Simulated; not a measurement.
# Hf2Si2Se8, r2SCAN: a self-consistent calculation at fixed positions

Program: an electronic-structure code (development build), plane waves with its own PAW datasets. The cell is a known structure type with other elements put in, at an estimated volume. It was generated, and needn't be a real material.

## Input

Lengths are in Å, energies in eV and positions fractional. Keys for the starting density, mixing and convergence are left out.

```yaml
crystal:
  lattice:
    - [-4.181291, 4.181291, 3.793666]
    - [4.181291, -4.181291, 3.793666]
    - [4.181291, 4.181291, -3.793666]
  atoms:
    - { symbol: Hf, position: [0.875, 0.125, 0.75] }
    - { symbol: Hf, position: [0.125, 0.875, 0.25] }
    - { symbol: Si, position: [0.375, 0.625, 0.75] }
    - { symbol: Si, position: [0.625, 0.375, 0.25] }
    - { symbol: Se, position: [0.2603, 0.1948, 0.0655] }
    - { symbol: Se, position: [0.1948, 0.6293, 0.9345] }
    - { symbol: Se, position: [0.6293, 0.1948, 0.4345] }
    - { symbol: Se, position: [0.1948, 0.2603, 0.5655] }
    - { symbol: Se, position: [0.7397, 0.8052, 0.9345] }
    - { symbol: Se, position: [0.8052, 0.7397, 0.4345] }
    - { symbol: Se, position: [0.3707, 0.8052, 0.5655] }
    - { symbol: Se, position: [0.8052, 0.3707, 0.0655] }
kpoints:
  mp_grid: { grid: [3, 3, 3], shift: [0.0, 0.0, 0.0] }
magnetization:
  spin_polarized: false
scf:
  occupations: { method: fermi_dirac }
  lower_state_search: "off"
hamiltonian:
  pseudopotentials: { kind: paw }
  xc: r2scan
basis:
  ecutwfc: 500
```

## Result

- Free energy: -76575.9697 eV per cell, -6381.3308 eV per atom (its zero depends on the PAW datasets)
- Energy extrapolated to zero smearing: -76575.9696 eV per cell
- Valence electrons: 188
- k-points at the start of the run: 6
- Spin: not polarised

Electrons near each atom are the smooth valence density's integral over a sphere (radii in Å: Hf 1.40, Si 1.40, Se 1.40). The spheres may overlap, only waves up to 11 Å⁻¹ are summed, and the values aren't ionic charges.

| Atom | Electrons |
|---|---|
| Hf 1 | 23.75 |
| Hf 2 | 23.75 |
| Si 3 | 4.89 |
| Si 4 | 4.89 |
| Se 5 | 15.42 |
| Se 6 | 15.42 |
| Se 7 | 15.42 |
| Se 8 | 15.42 |
| Se 9 | 15.42 |
| Se 10 | 15.42 |
| Se 11 | 15.42 |
| Se 12 | 15.42 |

Long-wave Fourier components of the smooth valence density, as its integral over the cell times exp(-iG·r), in electrons:

| h k l | d, Å | Re | Im |
|---|---|---|---|
| 0 1 0 | 5.619 | 26.0 | 0.00 |
| 0 1 -1 | 5.619 | -26.0 | 0.00 |
| 1 0 0 | 5.619 | 26.0 | 0.00 |
| 1 0 -1 | 5.619 | 26.0 | 0.00 |
| 1 -1 1 | 4.181 | -61.2 | 0.00 |
| 1 -1 -1 | 4.181 | 61.2 | 0.00 |
| 0 1 1 | 3.354 | -4.13 | 0.00 |
| 0 1 -2 | 3.354 | 4.13 | 0.00 |
| 1 0 1 | 3.354 | 4.13 | 0.00 |
| 1 0 -2 | 3.354 | 4.13 | 0.00 |
| 1 -2 0 | 3.354 | 4.13 | 0.00 |
| 1 -2 1 | 3.354 | 4.13 | 0.00 |
| 2 -1 0 | 3.354 | 4.13 | 0.00 |
| 2 -1 -1 | 3.354 | -4.13 | 0.00 |

This state isn't known to be the ground state.
